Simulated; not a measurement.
# Si2Cu2Ho2, r2SCAN: a self-consistent calculation at fixed positions

Program: an electronic-structure code (development build), plane waves with its own PAW datasets. The cell is a known structure type with other elements put in, at an estimated volume. It was generated, and needn't be a real material.

## Input

Lengths are in Å, energies in eV and positions fractional. Keys for the starting density, mixing and convergence are left out.

```yaml
crystal:
  lattice:
    - [4.205457, 0.0, 0.0]
    - [-2.102728, 3.642034, 0.0]
    - [0.0, 0.0, 7.434156]
  atoms:
    - { symbol: Si, position: [0.3333, 0.6667, 0.75] }
    - { symbol: Si, position: [0.6666, 0.3333, 0.25] }
    - { symbol: Cu, position: [0.3333, 0.6667, 0.25] }
    - { symbol: Cu, position: [0.6666, 0.3333, 0.75] }
    - { symbol: Ho, position: [0.0, 0.0, 0.0] }
    - { symbol: Ho, position: [0.0, 0.0, 0.5] }
kpoints:
  mp_grid: { grid: [5, 5, 3], shift: [0.0, 0.0, 0.5] }
magnetization:
  spin_polarized: false
scf:
  occupations: { method: fermi_dirac }
  lower_state_search: standard
hamiltonian:
  pseudopotentials: { kind: paw }
  xc: r2scan
basis:
  ecutwfc: 500
```

## Result

- Free energy: -37200.2610 eV per cell, -6200.0435 eV per atom (its zero depends on the PAW datasets)
- Energy extrapolated to zero smearing: -37199.8865 eV per cell
- Valence electrons: 88
- k-points at the start of the run: 18
- Spin: not polarised

Electrons near each atom are the smooth valence density's integral over a sphere (radii in Å: Si 1.40, Cu 1.40, Ho 1.40). The spheres may overlap, only waves up to 11 Å⁻¹ are summed, and the values aren't ionic charges.

| Atom | Electrons |
|---|---|
| Si 1 | 3.46 |
| Si 2 | 3.46 |
| Cu 3 | 18.76 |
| Cu 4 | 18.76 |
| Ho 5 | 18.90 |
| Ho 6 | 18.90 |

Long-wave Fourier components of the smooth valence density, as its integral over the cell times exp(-iG·r), in electrons:

| h k l | d, Å | Re | Im |
|---|---|---|---|
| 0 0 2 | 3.717 | -4.57 | 0.00 |
| 0 1 0 | 3.642 | 12.9 | 0.00 |
| 1 -1 0 | 3.642 | 12.9 | -0.01 |
| 1 0 0 | 3.642 | 12.9 | -0.01 |
| 0 1 1 | 3.271 | 23.8 | 0.00 |
| 0 1 -1 | 3.271 | -23.8 | 0.00 |
| 1 -1 1 | 3.271 | 23.8 | 0.01 |
| 1 -1 -1 | 3.271 | -23.8 | -0.01 |
| 1 0 1 | 3.271 | -23.8 | -0.01 |
| 1 0 -1 | 3.271 | 23.8 | 0.01 |
| 0 1 2 | 2.601 | 38.5 | 0.00 |
| 0 1 -2 | 2.601 | 38.5 | 0.00 |
| 1 0 2 | 2.601 | 38.5 | 0.00 |
| 1 0 -2 | 2.601 | 38.5 | 0.00 |

This state isn't known to be the ground state.
